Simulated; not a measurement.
# CrO3Sr, r2SCAN: a self-consistent calculation at fixed positions

Program: an electronic-structure code (development build), plane waves with its own PAW datasets. The cell is a known structure type with other elements put in, at an estimated volume. It was generated, and needn't be a real material.

## Input

Lengths are in Å, energies in eV and positions fractional. Keys for the starting density, mixing and convergence are left out.

```yaml
crystal:
  lattice:
    - [3.89835161, 0.0, 0.0]
    - [0.0, 3.89835161, 0.0]
    - [0.0, 0.0, 3.89835161]
  atoms:
    - { symbol: Cr, position: [0.0, 0.0, 0.0], spin: 2.0 }
    - { symbol: O, position: [0.5, 0.0, 0.0] }
    - { symbol: O, position: [0.0, 0.5, 0.0] }
    - { symbol: O, position: [0.0, 0.0, 0.5] }
    - { symbol: Sr, position: [0.5, 0.5, 0.5] }
kpoints:
  mp_grid: { grid: [5, 5, 5], shift: [0.0, 0.0, 0.0] }
magnetization:
  spin_polarized: true
scf:
  occupations: { method: fermi_dirac }
hamiltonian:
  pseudopotentials: { kind: paw }
  xc: r2scan
basis:
  ecutwfc: 500
```

## Result

- Free energy: -8649.0089 eV per cell, -1729.8018 eV per atom (its zero depends on the PAW datasets)
- Energy extrapolated to zero smearing: -8648.9480 eV per cell
- Valence electrons: 42
- k-points at the start of the run: 10
- Spin: collinear
- Total spin moment of the cell: about 2.0 μB

Electrons near each atom are the smooth valence density's integral over a sphere (radii in Å: Cr 1.40, O 0.95, Sr 1.40). The spheres may overlap, only waves up to 11 Å⁻¹ are summed, and the values aren't ionic charges. The spin moments are the program's own, from other spheres that don't overlap.

| Atom | Electrons | Spin moment, μB |
|---|---|---|
| Cr 1 | 14.24 | 1.76 |
| O 2 | 5.72 | -0.03 |
| O 3 | 5.72 | -0.03 |
| O 4 | 5.72 | -0.03 |
| Sr 5 | 8.03 | 0.00 |

Long-wave Fourier components of the smooth valence density, as its integral over the cell times exp(-iG·r), in electrons:

| h k l | d, Å | Re | Im |
|---|---|---|---|
| 0 0 1 | 3.898 | 9.67 | 0.00 |
| 0 1 0 | 3.898 | 9.67 | 0.00 |
| 1 0 0 | 3.898 | 9.67 | 0.00 |
| 0 1 1 | 2.757 | 8.53 | 0.00 |
| 0 1 -1 | 2.757 | 8.53 | 0.00 |
| 1 0 1 | 2.757 | 8.53 | 0.00 |
| 1 0 -1 | 2.757 | 8.53 | 0.00 |
| 1 1 0 | 2.757 | 8.53 | 0.00 |
| 1 -1 0 | 2.757 | 8.53 | 0.00 |
| 1 1 1 | 2.251 | -6.22 | 0.00 |
| 1 1 -1 | 2.251 | -6.22 | 0.00 |
| 1 -1 1 | 2.251 | -6.22 | 0.00 |
| 1 -1 -1 | 2.251 | -6.22 | 0.00 |
| 0 0 2 | 1.949 | 17.2 | 0.00 |

This state isn't known to be the ground state.
